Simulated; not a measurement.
# Zn2W2O8, RPBE: a self-consistent calculation at fixed positions

Program: an electronic-structure code (development build), plane waves with its own PAW datasets. The cell is a slab in vacuum. It was generated, and needn't be a real material.

## Input

Lengths are in Å, energies in eV and positions fractional. Keys for the starting density, mixing and convergence are left out.

```yaml
crystal:
  lattice:
    - [6.713911, 0.0, 0.0]
    - [3.115754, -6.845269, 0.0]
    - [0.0, 0.0, 19.28379563]
  atoms:
    - { symbol: Zn, position: [0.449634, 0.844501, 0.51190768] }
    - { symbol: Zn, position: [0.907737, 0.437518, 0.48991727] }
    - { symbol: W, position: [0.459819, 0.337999, 0.5068605] }
    - { symbol: W, position: [0.890998, 0.938157, 0.49063644] }
    - { symbol: O, position: [0.565534, 0.516163, 0.49529085] }
    - { symbol: O, position: [0.196408, 0.450248, 0.4649585] }
    - { symbol: O, position: [0.768385, 0.764574, 0.50340835] }
    - { symbol: O, position: [0.155104, 0.822275, 0.53255212] }
    - { symbol: O, position: [0.752833, 0.1217, 0.55921541] }
    - { symbol: O, position: [0.351335, 0.10687, 0.54863864] }
    - { symbol: O, position: [0.602961, 0.136547, 0.44078459] }
    - { symbol: O, position: [0.008448, 0.15255, 0.44782847] }
kpoints:
  mp_grid: { grid: [3, 3, 1], shift: [0.0, 0.5, 0.0] }
magnetization:
  spin_polarized: false
scf:
  occupations: { method: gaussian, width: 0.0284 }
  lower_state_search: "off"
hamiltonian:
  pseudopotentials: { kind: paw }
  xc: rpbe
efield:
  axis: 3
  dipole_correction: true
  amplitude: 0.044
basis:
  ecutwfc: 420
```

## Result

- Free energy: -31993.6320 eV per cell, -2666.1360 eV per atom (its zero depends on the PAW datasets)
- Energy extrapolated to zero smearing: -31993.6320 eV per cell
- Valence electrons: 100
- k-points at the start of the run: 5
- Spin: not polarised

Electrons near each atom are the smooth valence density's integral over a sphere (radii in Å: Zn 1.40, W 1.40, O 0.95). The spheres may overlap, only waves up to 11 Å⁻¹ are summed, and the values aren't ionic charges.

| Atom | Electrons |
|---|---|
| Zn 1 | 11.32 |
| Zn 2 | 11.02 |
| W 3 | 13.17 |
| W 4 | 13.18 |
| O 5 | 5.79 |
| O 6 | 5.71 |
| O 7 | 5.77 |
| O 8 | 5.70 |
| O 9 | 5.67 |
| O 10 | 5.51 |
| O 11 | 5.67 |
| O 12 | 5.48 |

Long-wave Fourier components of the smooth valence density, as its integral over the cell times exp(-iG·r), in electrons:

| h k l | d, Å | Re | Im |
|---|---|---|---|
| 0 0 1 | 19.284 | -97.0 | -0.36 |
| 0 0 2 | 9.642 | 88.5 | 0.63 |
| 0 1 0 | 6.845 | 8.81 | -8.07 |
| 0 1 1 | 6.451 | -10.3 | 9.63 |
| 0 1 -1 | 6.451 | -5.30 | 4.35 |
| 0 0 3 | 6.428 | -76.0 | -0.76 |
| 1 0 0 | 6.111 | -4.93 | 8.74 |
| 1 1 0 | 5.943 | 2.49 | 8.61 |
| 1 0 1 | 5.825 | 6.16 | -11.5 |
| 1 0 -1 | 5.825 | 3.50 | -5.46 |
| 1 1 1 | 5.679 | -1.75 | -7.47 |
| 1 1 -1 | 5.679 | -2.71 | -8.46 |
| 0 1 2 | 5.582 | 9.66 | -9.06 |
| 0 1 -2 | 5.582 | 0.24 | 1.06 |

This state isn't known to be the ground state.
